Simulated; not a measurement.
# Pb8K6Os2F12, r2SCAN: a self-consistent calculation at fixed positions

Program: an electronic-structure code (development build), plane waves with its own PAW datasets. The cell is a stack of two films. It was generated, and needn't be a real material.

## Input

Lengths are in Å, energies in eV and positions fractional. Keys for the starting density, mixing and convergence are left out.

```yaml
crystal:
  lattice:
    - [5.687627, -0.012707, -0.038051]
    - [0.329008, -11.242669, 0.061617]
    - [-0.068082, -0.059112, 10.516474]
  atoms:
    - { symbol: Pb, position: [0.4042, 0.195156, 0.096311] }
    - { symbol: Pb, position: [0.681243, 0.691474, 0.208789] }
    - { symbol: Pb, position: [0.670011, 0.185539, 0.40365] }
    - { symbol: Pb, position: [0.409392, 0.683343, 0.503032] }
    - { symbol: Pb, position: [0.166405, 0.192162, 0.417283] }
    - { symbol: Pb, position: [0.158548, 0.686227, 0.218521] }
    - { symbol: K, position: [0.908736, 0.002022, 0.112935] }
    - { symbol: K, position: [0.910009, 0.507833, 0.51556] }
    - { symbol: K, position: [0.924742, 0.374868, 0.105372] }
    - { symbol: K, position: [0.929077, 0.888847, 0.514152] }
    - { symbol: Pb, position: [0.415218, 0.956098, 0.291003] }
    - { symbol: Pb, position: [0.412299, 0.434438, 0.304392] }
    - { symbol: Os, position: [0.175839, 0.675142, 0.697328] }
    - { symbol: Os, position: [0.123086, 0.293716, 0.875815] }
    - { symbol: F, position: [0.29199, 0.36347, 0.752612] }
    - { symbol: F, position: [0.17615, 0.995003, 0.918276] }
    - { symbol: F, position: [0.919299, 0.188846, 0.787605] }
    - { symbol: F, position: [0.856208, 0.807502, 0.974829] }
    - { symbol: F, position: [0.89458, 0.785681, 0.688269] }
    - { symbol: F, position: [0.832398, 0.397384, 0.871455] }
    - { symbol: F, position: [0.087909, 0.003628, 0.644634] }
    - { symbol: F, position: [0.032582, 0.624613, 0.834678] }
    - { symbol: F, position: [0.344818, 0.78563, 0.763855] }
    - { symbol: F, position: [0.304479, 0.401735, 0.948798] }
    - { symbol: F, position: [0.47024, 0.573378, 0.683343] }
    - { symbol: F, position: [0.417731, 0.173275, 0.898463] }
    - { symbol: K, position: [0.68664, 0.981852, 0.787577] }
    - { symbol: K, position: [0.603842, 0.597226, 0.982362] }
kpoints:
  mp_grid: { grid: [3, 2, 2], shift: [0.5, 0.5, 0.0] }
magnetization:
  spin_polarized: false
scf:
  occupations: { method: fermi_dirac, width: 0.0711 }
  lower_state_search: "off"
hamiltonian:
  pseudopotentials: { kind: paw }
  xc: r2scan
basis:
  ecutwfc: 500
```

## Result

- Free energy: -137126.6669 eV per cell, -4897.3810 eV per atom (its zero depends on the PAW datasets)
- Energy extrapolated to zero smearing: -137126.5082 eV per cell
- Valence electrons: 282
- k-points at the start of the run: 6
- Spin: not polarised

Electrons near each atom are the smooth valence density's integral over a sphere (radii in Å: Pb 1.40, K 1.40, Os 1.40, F 0.96). The spheres may overlap, only waves up to 11 Å⁻¹ are summed, and the values aren't ionic charges.

| Atom | Electrons |
|---|---|
| Pb 1 | 12.03 |
| Pb 2 | 12.12 |
| Pb 3 | 12.08 |
| Pb 4 | 12.19 |
| Pb 5 | 12.05 |
| Pb 6 | 12.10 |
| K 7 | 7.87 |
| K 8 | 7.84 |
| K 9 | 7.94 |
| K 10 | 8.12 |
| Pb 11 | 11.98 |
| Pb 12 | 12.00 |
| Os 13 | 15.97 |
| Os 14 | 15.63 |
| F 15 | 6.79 |
| F 16 | 6.63 |
| F 17 | 6.72 |
| F 18 | 6.64 |
| F 19 | 6.76 |
| F 20 | 6.72 |
| F 21 | 6.69 |
| F 22 | 6.83 |
| F 23 | 6.82 |
| F 24 | 6.86 |
| F 25 | 6.77 |
| F 26 | 6.74 |
| K 27 | 7.80 |
| K 28 | 7.89 |

Long-wave Fourier components of the smooth valence density, as its integral over the cell times exp(-iG·r), in electrons:

| h k l | d, Å | Re | Im |
|---|---|---|---|
| 0 1 0 | 11.241 | -10.6 | 4.61 |
| 0 0 1 | 10.515 | 12.0 | 13.5 |
| 0 1 1 | 7.723 | -12.2 | -27.9 |
| 0 1 -1 | 7.636 | 2.80 | -15.4 |
| 1 0 0 | 5.684 | 9.19 | -34.4 |
| 0 2 0 | 5.621 | -30.2 | -20.7 |
| 0 0 2 | 5.258 | -22.6 | 23.8 |
| 1 1 0 | 5.139 | -1.87 | 11.9 |
| 1 0 -1 | 5.029 | -6.69 | -29.9 |
| 1 -1 0 | 5.009 | 18.6 | 7.16 |
| 0 2 1 | 4.981 | -9.35 | 11.8 |
| 1 0 1 | 4.973 | 19.0 | 35.9 |
| 0 2 -1 | 4.934 | 4.24 | 21.3 |
| 0 1 2 | 4.783 | 49.6 | -22.3 |

This state isn't known to be the ground state.
